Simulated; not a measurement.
# Mn2Cu4, PBE with spin-orbit coupling: a self-consistent calculation at fixed positions

Program: an electronic-structure code (development build), plane waves with its own PAW datasets. The cell is a known structure type with other elements put in, at an estimated volume. It was generated, and needn't be a real material.

## Input

Lengths are in Å, energies in eV and positions fractional. Keys for the starting density, mixing and convergence are left out.

```yaml
crystal:
  lattice:
    - [-2.85010335, 2.85010335, 2.33135756]
    - [2.85010335, -2.85010335, 2.33135756]
    - [2.85010335, 2.85010335, -2.33135756]
  atoms:
    - { symbol: Mn, position: [0.25, 0.25, 0.0], spin: 4.5, spin_axis: [0.61209, 0.61209, -0.50069] }
    - { symbol: Mn, position: [0.75, 0.75, 0.0], spin: -4.5, spin_axis: [0.61209, 0.61209, -0.50069] }
    - { symbol: Cu, position: [0.6623, 0.1623, 0.8246], spin: 1, spin_axis: [0.61209, 0.61209, -0.50069] }
    - { symbol: Cu, position: [0.1623, 0.3377, 0.5], spin: -1, spin_axis: [0.61209, 0.61209, -0.50069] }
    - { symbol: Cu, position: [0.3377, 0.8377, 0.1754], spin: 1, spin_axis: [0.61209, 0.61209, -0.50069] }
    - { symbol: Cu, position: [0.8377, 0.6623, 0.5], spin: -1, spin_axis: [0.61209, 0.61209, -0.50069] }
kpoints:
  mp_grid: { grid: [5, 5, 5], shift: [0.5, 0.5, 0.5] }
magnetization:
  noncollinear: true
  spin_orbit: true
scf:
  occupations: { method: gaussian, width: 0.0546 }
hamiltonian:
  pseudopotentials: { kind: paw_fr }
  xc: pbe
basis:
  ecutwfc: 420
```

## Result

- Free energy: -34297.4022 eV per cell, -5716.2337 eV per atom (its zero depends on the PAW datasets)
- Energy extrapolated to zero smearing: -34297.4011 eV per cell
- Valence electrons: 106
- k-points at the start of the run: 75
- Spin: spinor wavefunctions
- Total spin moment of the cell: about (0.0, 0.0, 0.0) μB

Electrons near each atom are the smooth valence density's integral over a sphere (radii in Å: Mn 1.40, Cu 1.40). The spheres may overlap, only waves up to 11 Å⁻¹ are summed, and the values aren't ionic charges. The spin moments are the program's own, under a smooth weight round each atom that overlaps its neighbours', so an atom can show some of a neighbour's spin and they needn't add up to the total.

| Atom | Electrons | Spin moment (x, y, z), μB |
|---|---|---|
| Mn 1 | 14.95 | 1.71, 1.71, -1.19 |
| Mn 2 | 14.95 | -1.71, -1.71, 1.19 |
| Cu 3 | 18.65 | 0.00, 0.00, 0.00 |
| Cu 4 | 18.65 | 0.00, 0.00, 0.00 |
| Cu 5 | 18.65 | 0.00, 0.00, 0.00 |
| Cu 6 | 18.65 | 0.00, 0.00, 0.00 |

Long-wave Fourier components of the smooth valence density, as its integral over the cell times exp(-iG·r), in electrons:

| h k l | d, Å | Re | Im |
|---|---|---|---|
| 0 0 1 | 4.031 | 6.32 | 0.00 |
| 1 -1 0 | 4.031 | 6.32 | 0.00 |
| 1 -1 1 | 2.850 | -5.63 | 0.00 |
| 1 -1 -1 | 2.850 | -5.63 | 0.00 |
| 1 1 -1 | 2.331 | 33.5 | 0.00 |
| 0 1 1 | 2.237 | 37.4 | 0.00 |
| 0 1 -2 | 2.237 | -37.4 | 0.00 |
| 1 0 1 | 2.237 | -37.4 | 0.00 |
| 1 0 -2 | 2.237 | 37.4 | 0.00 |
| 1 -2 0 | 2.237 | -37.4 | 0.00 |
| 1 -2 1 | 2.237 | 37.4 | 0.00 |
| 2 -1 0 | 2.237 | 37.4 | 0.00 |
| 2 -1 -1 | 2.237 | -37.4 | 0.00 |
| 0 2 -1 | 2.018 | -27.5 | 0.00 |

This state isn't known to be the ground state.
